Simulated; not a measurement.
# S6Zr2, r2SCAN: a self-consistent calculation at fixed positions

Program: an electronic-structure code (development build), plane waves with its own PAW datasets. The cell is disordered. It was generated, and needn't be a real material.

## Input

Lengths are in Å, energies in eV and positions fractional. Keys for the starting density, mixing and convergence are left out.

```yaml
crystal:
  lattice:
    - [5.174612, -0.39748, 0.143322]
    - [0.819319, 5.569835, 0.034236]
    - [-0.241763, -1.572955, 5.921257]
  atoms:
    - { symbol: S, position: [0.943977, 0.550222, 0.021264] }
    - { symbol: S, position: [0.791182, 0.993738, 0.205521] }
    - { symbol: Zr, position: [0.439211, 0.642293, 0.810441] }
    - { symbol: Zr, position: [0.111508, 0.115234, 0.636281] }
    - { symbol: S, position: [0.941837, 0.60394, 0.554954] }
    - { symbol: S, position: [0.610284, 0.151383, 0.881955] }
    - { symbol: S, position: [0.290394, 0.102032, 0.171539] }
    - { symbol: S, position: [0.605644, 0.437986, 0.272327] }
kpoints:
  mp_grid: { grid: [4, 4, 3], shift: [0.0, 0.5, 0.0] }
magnetization:
  spin_polarized: false
scf:
  occupations: { method: fermi_dirac, width: 0.0435 }
  lower_state_search: "off"
hamiltonian:
  pseudopotentials: { kind: paw }
  xc: r2scan
basis:
  ecutwfc: 500
```

## Result

- Free energy: -13824.3639 eV per cell, -1728.0455 eV per atom (its zero depends on the PAW datasets)
- Energy extrapolated to zero smearing: -13824.3494 eV per cell
- Valence electrons: 60
- k-points at the start of the run: 24
- Spin: not polarised

Electrons near each atom are the smooth valence density's integral over a sphere (radii in Å: S 1.32, Zr 1.40). The spheres may overlap, only waves up to 11 Å⁻¹ are summed, and the values aren't ionic charges.

| Atom | Electrons |
|---|---|
| S 1 | 5.18 |
| S 2 | 5.10 |
| Zr 3 | 9.62 |
| Zr 4 | 9.60 |
| S 5 | 5.17 |
| S 6 | 5.30 |
| S 7 | 5.17 |
| S 8 | 5.13 |

Long-wave Fourier components of the smooth valence density, as its integral over the cell times exp(-iG·r), in electrons:

| h k l | d, Å | Re | Im |
|---|---|---|---|
| 0 0 1 | 5.929 | 3.98 | 6.74 |
| 0 1 0 | 5.431 | -0.23 | -2.77 |
| 1 0 0 | 5.178 | 0.08 | -0.33 |
| 0 1 -1 | 4.636 | 2.07 | 3.73 |
| 1 0 1 | 3.950 | -1.23 | 2.17 |
| 1 1 0 | 3.893 | 1.98 | -6.04 |
| 1 0 -1 | 3.852 | -14.5 | 3.44 |
| 1 -1 0 | 3.617 | 5.12 | -1.72 |
| 0 1 1 | 3.576 | -4.78 | -0.37 |
| 1 1 -1 | 3.530 | -5.94 | 0.29 |
| 1 -1 1 | 3.382 | -13.0 | 3.01 |
| 1 1 1 | 3.035 | 5.28 | 7.48 |
| 0 0 2 | 2.965 | -6.39 | -4.13 |
| 0 1 -2 | 2.936 | 1.75 | 7.54 |

This state isn't known to be the ground state.
